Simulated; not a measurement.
# Tm2Zn4, a composed functional: a self-consistent calculation at fixed positions

Program: an electronic-structure code (development build), plane waves with its own PAW datasets. The cell is a known structure type with other elements put in, at an estimated volume. It was generated, and needn't be a real material.

## Input

Lengths are in Å, energies in eV and positions fractional. Keys for the starting density, mixing and convergence are left out.

```yaml
crystal:
  lattice:
    - [0.0, 3.725847, 3.725847]
    - [3.725847, 0.0, 3.725847]
    - [3.725847, 3.725847, 0.0]
  atoms:
    - { symbol: Tm, position: [0.0, 0.0, 0.0] }
    - { symbol: Tm, position: [0.25, 0.25, 0.25] }
    - { symbol: Zn, position: [0.625, 0.625, 0.625] }
    - { symbol: Zn, position: [0.125, 0.625, 0.625] }
    - { symbol: Zn, position: [0.625, 0.625, 0.125] }
    - { symbol: Zn, position: [0.625, 0.125, 0.625] }
kpoints:
  mp_grid: { grid: [3, 3, 3], shift: [0, 0, 0] }
magnetization:
  spin_polarized: false
scf:
  occupations: { method: fermi_dirac }
hamiltonian:
  pseudopotentials: { kind: paw }
  xc:
    exchange: pbe
    correlation: pbe
    exx: { coeff: 0.257, omega: 0.111 }
basis:
  ecutwfc: 420
```

## Result

The hybrid ran on the mesh above. Its free energy and density were then corrected to a 4×4×4 mesh, by adding the change that a PBE run showed between the two meshes.

- Free energy: -39094.5242 eV per cell, -6515.7540 eV per atom (its zero depends on the PAW datasets)
- Valence electrons: 94
- Spin: not polarised

Electrons near each atom are the smooth valence density's integral over a sphere (radii in Å: Tm 1.40, Zn 1.40). The spheres may overlap, only waves up to 11 Å⁻¹ are summed, and the values aren't ionic charges.

| Atom | Electrons |
|---|---|
| Tm 1 | 20.91 |
| Tm 2 | 20.91 |
| Zn 3 | 11.45 |
| Zn 4 | 11.45 |
| Zn 5 | 11.45 |
| Zn 6 | 11.45 |

Long-wave Fourier components of the smooth valence density, as its integral over the cell times exp(-iG·r), in electrons:

| h k l | d, Å | Re | Im |
|---|---|---|---|
| 0 0 1 | 4.302 | 4.51 | -4.51 |
| 0 1 0 | 4.302 | 4.51 | -4.51 |
| 1 0 0 | 4.302 | 4.51 | -4.51 |
| 1 1 1 | 4.302 | 4.51 | 4.51 |
| 0 1 -1 | 2.635 | 28.8 | 0.00 |
| 1 0 -1 | 2.635 | 28.8 | 0.00 |
| 1 1 2 | 2.635 | 28.8 | 0.00 |
| 1 2 1 | 2.635 | 28.8 | 0.00 |
| 1 -1 0 | 2.635 | 28.8 | 0.00 |
| 2 1 1 | 2.635 | 28.8 | 0.00 |
| 0 1 2 | 2.247 | 22.8 | 22.8 |
| 0 2 1 | 2.247 | 22.8 | 22.8 |
| 1 0 2 | 2.247 | 22.8 | 22.8 |
| 1 1 -1 | 2.247 | 22.8 | -22.8 |

This state isn't known to be the ground state.
